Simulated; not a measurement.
# Be8Li4Zn2, PBE: a self-consistent calculation at fixed positions

Program: an electronic-structure code (development build), plane waves with its own PAW datasets. The cell is a known structure type with other elements put in, then strained and with its atoms displaced. It was generated, and needn't be a real material.

## Input

Lengths are in Å, energies in eV and positions fractional. Keys for the starting density, mixing and convergence are left out.

```yaml
crystal:
  lattice:
    - [-0.003371, 4.056173, 4.070804]
    - [4.048571, 0.000703, 4.06673]
    - [4.016357, 4.019884, 0.032918]
  atoms:
    - { symbol: Be, position: [0.250456, 0.255585, 0.252474] }
    - { symbol: Be, position: [0.262489, 0.759177, 0.743554] }
    - { symbol: Be, position: [0.238727, 0.262511, 0.736416] }
    - { symbol: Be, position: [0.724897, 0.264658, 0.744717] }
    - { symbol: Be, position: [0.7323, 0.242487, 0.269896] }
    - { symbol: Be, position: [0.757591, 0.731767, 0.758262] }
    - { symbol: Be, position: [0.226554, 0.749441, 0.27484] }
    - { symbol: Be, position: [0.740527, 0.744326, 0.252944] }
    - { symbol: Li, position: [0.468695, 0.510025, 0.504596] }
    - { symbol: Li, position: [0.008322, 0.506765, 0.495162] }
    - { symbol: Li, position: [0.491641, 0.505612, 0.997817] }
    - { symbol: Li, position: [0.49096, 0.011063, 0.48349] }
    - { symbol: Zn, position: [0.126182, 0.13711, 0.103433] }
    - { symbol: Zn, position: [0.878194, 0.894733, 0.871216] }
kpoints:
  mp_grid: { grid: [4, 4, 4], shift: [0.0, 0.5, 0.0] }
magnetization:
  spin_polarized: false
scf:
  occupations: { method: fermi_dirac }
  lower_state_search: "off"
hamiltonian:
  pseudopotentials: { kind: paw }
  xc: pbe
basis:
  ecutwfc: 420
```

## Result

- Free energy: -8173.7231 eV per cell, -583.8374 eV per atom (its zero depends on the PAW datasets)
- Energy extrapolated to zero smearing: -8173.6817 eV per cell
- Valence electrons: 52
- k-points at the start of the run: 32
- Spin: not polarised

Electrons near each atom are the smooth valence density's integral over a sphere (radii in Å: Be 1.31, Li 1.40, Zn 1.40). The spheres may overlap, only waves up to 11 Å⁻¹ are summed, and the values aren't ionic charges.

| Atom | Electrons |
|---|---|
| Be 1 | 2.26 |
| Be 2 | 2.34 |
| Be 3 | 2.65 |
| Be 4 | 2.45 |
| Be 5 | 2.20 |
| Be 6 | 2.16 |
| Be 7 | 2.30 |
| Be 8 | 2.33 |
| Li 9 | 3.92 |
| Li 10 | 3.93 |
| Li 11 | 3.81 |
| Li 12 | 3.88 |
| Zn 13 | 12.23 |
| Zn 14 | 12.25 |

Long-wave Fourier components of the smooth valence density, as its integral over the cell times exp(-iG·r), in electrons:

| h k l | d, Å | Re | Im |
|---|---|---|---|
| 1 0 0 | 4.683 | 9.54 | -1.09 |
| 1 1 1 | 4.678 | -8.19 | 0.31 |
| 0 1 0 | 4.677 | 9.53 | -1.31 |
| 0 0 1 | 4.628 | 9.78 | 1.01 |
| 1 1 0 | 4.052 | 0.54 | 0.66 |
| 1 0 1 | 4.037 | 1.16 | 0.82 |
| 0 1 1 | 4.034 | 1.56 | -0.40 |
| 2 1 1 | 2.873 | -16.4 | 0.24 |
| 1 2 1 | 2.869 | -16.2 | 2.52 |
| 1 -1 0 | 2.866 | 16.3 | 1.65 |
| 1 0 -1 | 2.849 | 16.2 | -0.95 |
| 0 1 -1 | 2.847 | 16.0 | -2.54 |
| 1 1 2 | 2.841 | -16.1 | -0.65 |
| 2 2 1 | 2.451 | -14.6 | 1.56 |

This state isn't known to be the ground state.
